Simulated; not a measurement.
# B2Si2La, PBE: a self-consistent calculation at fixed positions

Program: an electronic-structure code (development build), plane waves with its own PAW datasets. The cell is a known structure type with other elements put in, at an estimated volume. It was generated, and needn't be a real material.

## Input

Lengths are in Å, energies in eV and positions fractional. Keys for the starting density, mixing and convergence are left out.

```yaml
crystal:
  lattice:
    - [0.0, 3.935028, 0.0]
    - [3.935028, 0.0, 0.0]
    - [1.967514, 1.967514, -5.074693]
  atoms:
    - { symbol: B, position: [0.75, 0.25, 0.5] }
    - { symbol: B, position: [0.25, 0.75, 0.5] }
    - { symbol: Si, position: [0.381, 0.381, 0.238] }
    - { symbol: Si, position: [0.619, 0.619, 0.762] }
    - { symbol: La, position: [0.0, 0.0, 0.0] }
kpoints:
  mp_grid: { grid: [5, 5, 4], shift: [0.5, 0.5, 0.0] }
magnetization:
  spin_polarized: false
scf:
  occupations: { method: fermi_dirac }
  lower_state_search: "off"
hamiltonian:
  pseudopotentials: { kind: paw }
  xc: pbe
basis:
  ecutwfc: 420
```

## Result

- Free energy: -7831.7222 eV per cell, -1566.3444 eV per atom (its zero depends on the PAW datasets)
- Energy extrapolated to zero smearing: -7831.6842 eV per cell
- Valence electrons: 25
- k-points at the start of the run: 33
- Spin: not polarised

Electrons near each atom are the smooth valence density's integral over a sphere (radii in Å: B 1.15, Si 1.40, La 1.40). The spheres may overlap, only waves up to 11 Å⁻¹ are summed, and the values aren't ionic charges.

| Atom | Electrons |
|---|---|
| B 1 | 2.42 |
| B 2 | 2.42 |
| Si 3 | 3.49 |
| Si 4 | 3.49 |
| La 5 | 8.36 |

Long-wave Fourier components of the smooth valence density, as its integral over the cell times exp(-iG·r), in electrons:

| h k l | d, Å | Re | Im |
|---|---|---|---|
| 0 0 1 | 5.075 | 3.35 | 0.00 |
| 0 1 0 | 3.669 | 2.90 | 0.00 |
| 0 1 1 | 3.669 | 2.90 | 0.00 |
| 1 0 0 | 3.669 | 2.90 | 0.00 |
| 1 0 1 | 3.669 | 2.90 | 0.00 |
| 1 1 1 | 2.783 | 2.75 | 0.00 |
| 1 -1 0 | 2.783 | 2.76 | 0.00 |
| 0 1 2 | 2.565 | 3.63 | 0.00 |
| 0 1 -1 | 2.565 | 3.63 | 0.00 |
| 1 0 2 | 2.565 | 3.63 | 0.00 |
| 1 0 -1 | 2.565 | 3.63 | 0.00 |
| 0 0 2 | 2.537 | 3.54 | 0.00 |
| 1 1 0 | 2.440 | 4.40 | 0.00 |
| 1 1 2 | 2.440 | 4.39 | 0.00 |

This state isn't known to be the ground state.
